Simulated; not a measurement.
# Bi4O4I4, PBE: a self-consistent calculation at fixed positions

Program: an electronic-structure code (development build), plane waves with its own PAW datasets. The cell is strained, with displaced atoms. It was generated, and needn't be a real material.

## Input

Lengths are in Å, energies in eV and positions fractional. Keys for the starting density, mixing and convergence are left out.

```yaml
crystal:
  lattice:
    - [7.770127, -0.012242, -0.003723]
    - [-0.006121, 3.866699, -0.008512]
    - [3.88082, -0.025523, 8.813981]
  atoms:
    - { symbol: Bi, position: [0.414627, 0.466784, 0.136473] }
    - { symbol: Bi, position: [0.906838, 0.477514, 0.135408] }
    - { symbol: Bi, position: [0.328337, 0.989658, 0.872833] }
    - { symbol: Bi, position: [0.830061, 0.980733, 0.866519] }
    - { symbol: O, position: [0.975123, 0.031833, 0.004704] }
    - { symbol: O, position: [0.482446, 0.981996, 0.026649] }
    - { symbol: O, position: [0.226275, 0.519695, 0.996227] }
    - { symbol: O, position: [0.738639, 0.426151, 0.990127] }
    - { symbol: I, position: [0.181416, 0.521423, 0.646123] }
    - { symbol: I, position: [0.677051, 0.513232, 0.655304] }
    - { symbol: I, position: [0.057703, 0.025091, 0.365791] }
    - { symbol: I, position: [0.583211, 0.077455, 0.304543] }
kpoints:
  mp_grid: { grid: [3, 5, 2], shift: [0.5, 0.0, 0.0] }
magnetization:
  spin_polarized: false
scf:
  occupations: { method: fermi_dirac }
  lower_state_search: "off"
hamiltonian:
  pseudopotentials: { kind: paw }
  xc: pbe
basis:
  ecutwfc: 420
```

## Result

- Free energy: -81905.6919 eV per cell, -6825.4743 eV per atom (its zero depends on the PAW datasets)
- Energy extrapolated to zero smearing: -81905.6918 eV per cell
- Valence electrons: 152
- k-points at the start of the run: 16
- Spin: not polarised

Electrons near each atom are the smooth valence density's integral over a sphere (radii in Å: Bi 1.40, O 0.95, I 1.40). The spheres may overlap, only waves up to 11 Å⁻¹ are summed, and the values aren't ionic charges.

| Atom | Electrons |
|---|---|
| Bi 1 | 12.84 |
| Bi 2 | 12.85 |
| Bi 3 | 12.73 |
| Bi 4 | 12.90 |
| O 5 | 5.78 |
| O 6 | 5.74 |
| O 7 | 5.70 |
| O 8 | 5.75 |
| I 9 | 15.11 |
| I 10 | 15.12 |
| I 11 | 15.10 |
| I 12 | 15.24 |

Long-wave Fourier components of the smooth valence density, as its integral over the cell times exp(-iG·r), in electrons:

| h k l | d, Å | Re | Im |
|---|---|---|---|
| 0 0 1 | 8.816 | 25.2 | -2.31 |
| 1 0 0 | 7.113 | 0.91 | 2.78 |
| 1 0 1 | 7.108 | -2.32 | 4.69 |
| 1 0 -1 | 4.689 | -6.58 | -0.37 |
| 1 0 2 | 4.685 | 8.59 | 0.68 |
| 0 0 2 | 4.408 | -3.75 | -4.56 |
| 2 0 1 | 3.885 | -0.02 | 2.56 |
| 0 1 0 | 3.867 | -0.80 | -8.59 |
| 2 0 0 | 3.556 | -2.28 | -3.39 |
| 2 0 2 | 3.554 | -3.02 | 16.9 |
| 0 1 -1 | 3.547 | 15.3 | 9.84 |
| 0 1 1 | 3.535 | -8.56 | -12.6 |
| 1 -1 1 | 3.403 | -7.42 | 4.92 |
| 1 -1 0 | 3.399 | -3.02 | -1.45 |

This state isn't known to be the ground state.
